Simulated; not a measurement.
# O2NaTl, PBE: a self-consistent calculation at fixed positions

Program: an electronic-structure code (development build), plane waves with its own PAW datasets. The cell is strained, with displaced atoms. It was generated, and needn't be a real material.

## Input

Lengths are in Å, energies in eV and positions fractional. Keys for the starting density, mixing and convergence are left out.

```yaml
crystal:
  lattice:
    - [1.664415, 2.891142, -0.011963]
    - [-1.670706, 2.894774, 0.004134]
    - [-0.02433, -1.93606, 5.535993]
  atoms:
    - { symbol: O, position: [0.221677, 0.267944, 0.771038] }
    - { symbol: O, position: [0.782961, 0.712567, 0.244762] }
    - { symbol: Na, position: [0.564284, 0.395707, 0.509538] }
    - { symbol: Tl, position: [0.950565, 0.022601, 0.987298] }
kpoints:
  mp_grid: { grid: [6, 6, 3], shift: [0.5, 0.0, 0.0] }
magnetization:
  spin_polarized: false
scf:
  occupations: { method: fermi_dirac }
  lower_state_search: "off"
hamiltonian:
  pseudopotentials: { kind: paw }
  xc: pbe
basis:
  ecutwfc: 420
```

## Result

- Free energy: -14064.3760 eV per cell, -3516.0940 eV per atom (its zero depends on the PAW datasets)
- Energy extrapolated to zero smearing: -14064.3755 eV per cell
- Valence electrons: 34
- k-points at the start of the run: 54
- Spin: not polarised

Electrons near each atom are the smooth valence density's integral over a sphere (radii in Å: O 0.95, Na 1.40, Tl 1.40). The spheres may overlap, only waves up to 11 Å⁻¹ are summed, and the values aren't ionic charges.

| Atom | Electrons |
|---|---|
| O 1 | 5.61 |
| O 2 | 5.54 |
| Na 3 | 8.50 |
| Tl 4 | 11.32 |

Long-wave Fourier components of the smooth valence density, as the integral over the cell of the density times exp(-iG·r), in electrons:

| h k l | d, Å | Re | Im |
|---|---|---|---|
| 0 0 1 | 5.533 | 3.31 | 1.21 |
| 0 1 0 | 2.853 | -0.22 | -5.00 |
| 1 1 -1 | 2.851 | -0.59 | -1.50 |
| 1 0 0 | 2.839 | 1.87 | 4.49 |
| 0 0 2 | 2.767 | 4.30 | 1.06 |
| 1 0 -1 | 2.735 | 4.00 | -1.04 |
| 1 1 0 | 2.729 | 3.92 | 2.25 |
| 0 1 -1 | 2.725 | 2.55 | 1.93 |
| 0 1 1 | 2.381 | 17.4 | 3.12 |
| 1 1 -2 | 2.376 | 18.0 | 3.26 |
| 1 0 1 | 2.359 | 17.3 | -1.14 |
| 1 0 -2 | 2.189 | -3.26 | 2.09 |
| 1 1 1 | 2.178 | -1.57 | 0.03 |
| 0 1 -2 | 2.173 | 0.35 | -5.28 |

This state isn't known to be the ground state.
